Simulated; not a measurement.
# Se4Cu2SnCd, a composed functional: a self-consistent calculation at fixed positions

Program: an electronic-structure code (development build), plane waves with its own PAW datasets. The cell is a crystal's, with a point defect. It was generated, and needn't be a real material.

## Input

Lengths are in Å, energies in eV and positions fractional. Keys for the starting density, mixing and convergence are left out.

```yaml
crystal:
  lattice:
    - [0.002925, 5.853953, 0.001899]
    - [5.835603, 0.002925, 0.009323]
    - [2.910151, 2.926583, -5.701003]
  atoms:
    - { symbol: Se, position: [0.418577, 0.382477, 0.728265] }
    - { symbol: Se, position: [0.599667, 0.126162, 0.288438] }
    - { symbol: Se, position: [0.877966, 0.888199, 0.745768] }
    - { symbol: Cu, position: [0.121406, 0.632596, 0.273444] }
    - { symbol: Sn, position: [0.47667, 0.515205, 0.007939] }
    - { symbol: Cd, position: [0.961802, 0.955526, 0.028745] }
    - { symbol: Cu, position: [0.732334, 0.226877, 0.531432] }
    - { symbol: Se, position: [0.29326, 0.747702, 0.491244] }
kpoints:
  mp_grid: { grid: [4, 4, 3], shift: [0.0, 0.5, 0.0] }
magnetization:
  spin_polarized: false
scf:
  occupations: { method: fermi_dirac }
  lower_state_search: "off"
hamiltonian:
  pseudopotentials: { kind: paw }
  xc:
    exchange: { pbe: { weight: 1.0, kappa: 0.859, mu: 0.1732 } }
    correlation: pbe
total_charge: -1
basis:
  ecutwfc: 420
```

## Result

- Free energy: -49184.7814 eV per cell, -6148.0977 eV per atom (its zero depends on the PAW datasets)
- Energy extrapolated to zero smearing: -49184.7233 eV per cell
- Valence electrons: 137
- k-points at the start of the run: 24
- Spin: not polarised

Electrons near each atom are the smooth valence density's integral over a sphere (radii in Å: Se 1.40, Cu 1.40, Sn 1.40, Cd 1.40). The spheres may overlap, only waves up to 11 Å⁻¹ are summed, and the values aren't ionic charges.

| Atom | Electrons |
|---|---|
| Se 1 | 15.23 |
| Se 2 | 15.20 |
| Se 3 | 15.25 |
| Cu 4 | 18.59 |
| Sn 5 | 12.40 |
| Cd 6 | 18.90 |
| Cu 7 | 18.73 |
| Se 8 | 15.18 |

Long-wave Fourier components of the smooth valence density, as its integral over the cell times exp(-iG·r), in electrons:

| h k l | d, Å | Re | Im |
|---|---|---|---|
| 0 0 1 | 5.707 | -10.5 | -4.05 |
| 1 0 0 | 5.210 | -0.84 | 5.28 |
| 1 0 1 | 5.207 | 2.80 | -6.77 |
| 0 1 0 | 5.202 | 6.05 | 5.20 |
| 0 1 1 | 5.189 | 11.7 | 10.9 |
| 1 1 1 | 4.135 | -0.25 | 6.28 |
| 1 -1 0 | 4.131 | -6.47 | 0.62 |
| 1 1 0 | 3.353 | 50.8 | 58.0 |
| 1 -1 1 | 3.349 | 50.8 | 42.3 |
| 1 1 2 | 3.344 | 39.9 | -50.7 |
| 1 -1 -1 | 3.343 | 52.7 | -44.7 |
| 0 1 -1 | 3.192 | -4.39 | 7.93 |
| 1 0 -1 | 3.191 | 20.5 | 4.30 |
| 1 0 2 | 3.189 | 5.59 | 3.74 |

This state isn't known to be the ground state.
